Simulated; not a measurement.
# Te2I2Bi2, PBE: a self-consistent calculation at fixed positions

Program: an electronic-structure code (development build), plane waves with its own PAW datasets. The cell is disordered. It was generated, and needn't be a real material.

## Input

Lengths are in Å, energies in eV and positions fractional. Keys for the starting density, mixing and convergence are left out.

```yaml
crystal:
  lattice:
    - [6.340171, -0.82939, 0.535715]
    - [-0.717447, 6.15037, -0.763646]
    - [1.71846, -0.150868, 6.217927]
  atoms:
    - { symbol: Te, position: [0.609752, 0.402611, 0.646048] }
    - { symbol: Te, position: [0.806354, 0.840639, 0.965222] }
    - { symbol: I, position: [0.038147, 0.385546, 0.870244] }
    - { symbol: I, position: [0.343222, 0.860496, 0.608376] }
    - { symbol: Bi, position: [0.931852, 0.994798, 0.447969] }
    - { symbol: Bi, position: [0.404995, 0.404562, 0.217246] }
kpoints:
  mp_grid: { grid: [3, 3, 3], shift: [0.0, 0.0, 0.5] }
magnetization:
  spin_polarized: false
scf:
  occupations: { method: fermi_dirac, width: 0.0468 }
  lower_state_search: "off"
hamiltonian:
  pseudopotentials: { kind: paw }
  xc: pbe
basis:
  ecutwfc: 420
```

## Result

- Free energy: -53777.1141 eV per cell, -8962.8524 eV per atom (its zero depends on the PAW datasets)
- Energy extrapolated to zero smearing: -53777.0947 eV per cell
- Valence electrons: 96
- k-points at the start of the run: 14
- Spin: not polarised

Electrons near each atom are the smooth valence density's integral over a sphere (radii in Å: Te 1.40, I 1.40, Bi 1.40). The spheres may overlap, only waves up to 11 Å⁻¹ are summed, and the values aren't ionic charges.

| Atom | Electrons |
|---|---|
| Te 1 | 13.90 |
| Te 2 | 13.89 |
| I 3 | 15.00 |
| I 4 | 14.99 |
| Bi 5 | 12.59 |
| Bi 6 | 12.58 |

Long-wave Fourier components of the smooth valence density, as its integral over the cell times exp(-iG·r), in electrons:

| h k l | d, Å | Re | Im |
|---|---|---|---|
| 0 0 1 | 6.027 | -5.47 | 17.7 |
| 0 1 0 | 6.013 | -3.32 | -1.32 |
| 1 0 0 | 5.888 | 1.31 | 4.06 |
| 1 0 1 | 5.100 | 9.46 | 11.7 |
| 1 -1 0 | 4.725 | 15.8 | 4.46 |
| 1 -1 1 | 4.506 | 10.6 | -8.07 |
| 0 1 -1 | 4.470 | -10.2 | 2.16 |
| 0 1 1 | 4.071 | -14.5 | -4.00 |
| 1 1 0 | 3.828 | 9.37 | 4.21 |
| 1 0 -1 | 3.668 | 15.4 | 3.41 |
| 1 1 1 | 3.472 | -10.0 | 7.33 |
| 1 -1 -1 | 3.238 | 3.72 | 29.6 |
| 1 0 2 | 3.114 | 7.43 | 43.2 |
| 2 -1 1 | 3.070 | -38.0 | 5.20 |

This state isn't known to be the ground state.
